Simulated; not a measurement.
# Fe4Cl8Zn2, PBE: a self-consistent calculation at fixed positions

Program: an electronic-structure code (development build), plane waves with its own PAW datasets. The cell is a crystal's, with a point defect. It was generated, and needn't be a real material.

## Input

Lengths are in Å, energies in eV and positions fractional. Keys for the starting density, mixing and convergence are left out.

```yaml
crystal:
  lattice:
    - [0.040013, 5.228841, 5.170861]
    - [5.040972, 0.080082, 5.130792]
    - [5.069942, 5.217742, 0.051112]
  atoms:
    - { symbol: Fe, position: [0.250696, 0.250973, 0.250723] }
    - { symbol: Cl, position: [0.265646, 0.74885, 0.741685] }
    - { symbol: Cl, position: [0.248777, 0.253251, 0.747052] }
    - { symbol: Cl, position: [0.750739, 0.25849, 0.739902] }
    - { symbol: Cl, position: [0.740341, 0.245974, 0.254284] }
    - { symbol: Cl, position: [0.750658, 0.734431, 0.749877] }
    - { symbol: Cl, position: [0.255453, 0.73796, 0.25318] }
    - { symbol: Cl, position: [0.739818, 0.746514, 0.262757] }
    - { symbol: Fe, position: [0.496358, 0.505338, 0.496617] }
    - { symbol: Fe, position: [0.9938, 0.51053, 0.498497] }
    - { symbol: Cl, position: [0.49854, 0.508157, 1.4e-05] }
    - { symbol: Fe, position: [0.507217, 0.00387, 0.494341] }
    - { symbol: Zn, position: [0.127297, 0.115854, 0.127065] }
    - { symbol: Zn, position: [0.878434, 0.87034, 0.874691] }
kpoints:
  mp_grid: { grid: [3, 3, 3], shift: [0.5, 0.5, 0.0] }
magnetization:
  spin_polarized: false
scf:
  occupations: { method: fermi_dirac }
  lower_state_search: "off"
hamiltonian:
  pseudopotentials: { kind: paw }
  xc: pbe
basis:
  ecutwfc: 420
```

## Result

- Free energy: -33190.9643 eV per cell, -2370.7832 eV per atom (its zero depends on the PAW datasets)
- Energy extrapolated to zero smearing: -33190.5784 eV per cell
- Valence electrons: 144
- k-points at the start of the run: 14
- Spin: not polarised

Electrons near each atom are the smooth valence density's integral over a sphere (radii in Å: Fe 1.40, Cl 1.28, Zn 1.40). The spheres may overlap, only waves up to 11 Å⁻¹ are summed, and the values aren't ionic charges.

| Atom | Electrons |
|---|---|
| Fe 1 | 15.29 |
| Cl 2 | 6.28 |
| Cl 3 | 6.26 |
| Cl 4 | 6.26 |
| Cl 5 | 6.28 |
| Cl 6 | 6.31 |
| Cl 7 | 6.30 |
| Cl 8 | 6.27 |
| Fe 9 | 15.26 |
| Fe 10 | 15.31 |
| Cl 11 | 6.33 |
| Fe 12 | 15.31 |
| Zn 13 | 11.67 |
| Zn 14 | 11.42 |

Long-wave Fourier components of the smooth valence density, as its integral over the cell times exp(-iG·r), in electrons:

| h k l | d, Å | Re | Im |
|---|---|---|---|
| 1 1 1 | 5.970 | 6.80 | 7.23 |
| 1 0 0 | 5.908 | -6.61 | -8.18 |
| 0 0 1 | 5.892 | -24.2 | -9.76 |
| 0 1 0 | 5.848 | -6.50 | -6.78 |
| 1 0 1 | 5.182 | -0.38 | -0.16 |
| 1 1 0 | 5.125 | -16.5 | 0.06 |
| 0 1 1 | 5.035 | -0.20 | -1.54 |
| 2 1 1 | 3.676 | -2.06 | 1.55 |
| 1 1 2 | 3.636 | -18.3 | -0.56 |
| 0 1 -1 | 3.612 | 34.6 | 0.48 |
| 1 2 1 | 3.595 | -1.94 | -0.28 |
| 1 0 -1 | 3.588 | 34.6 | -2.28 |
| 1 -1 0 | 3.587 | 18.3 | -0.76 |
| 2 1 2 | 3.141 | -27.1 | -9.13 |

This state isn't known to be the ground state.
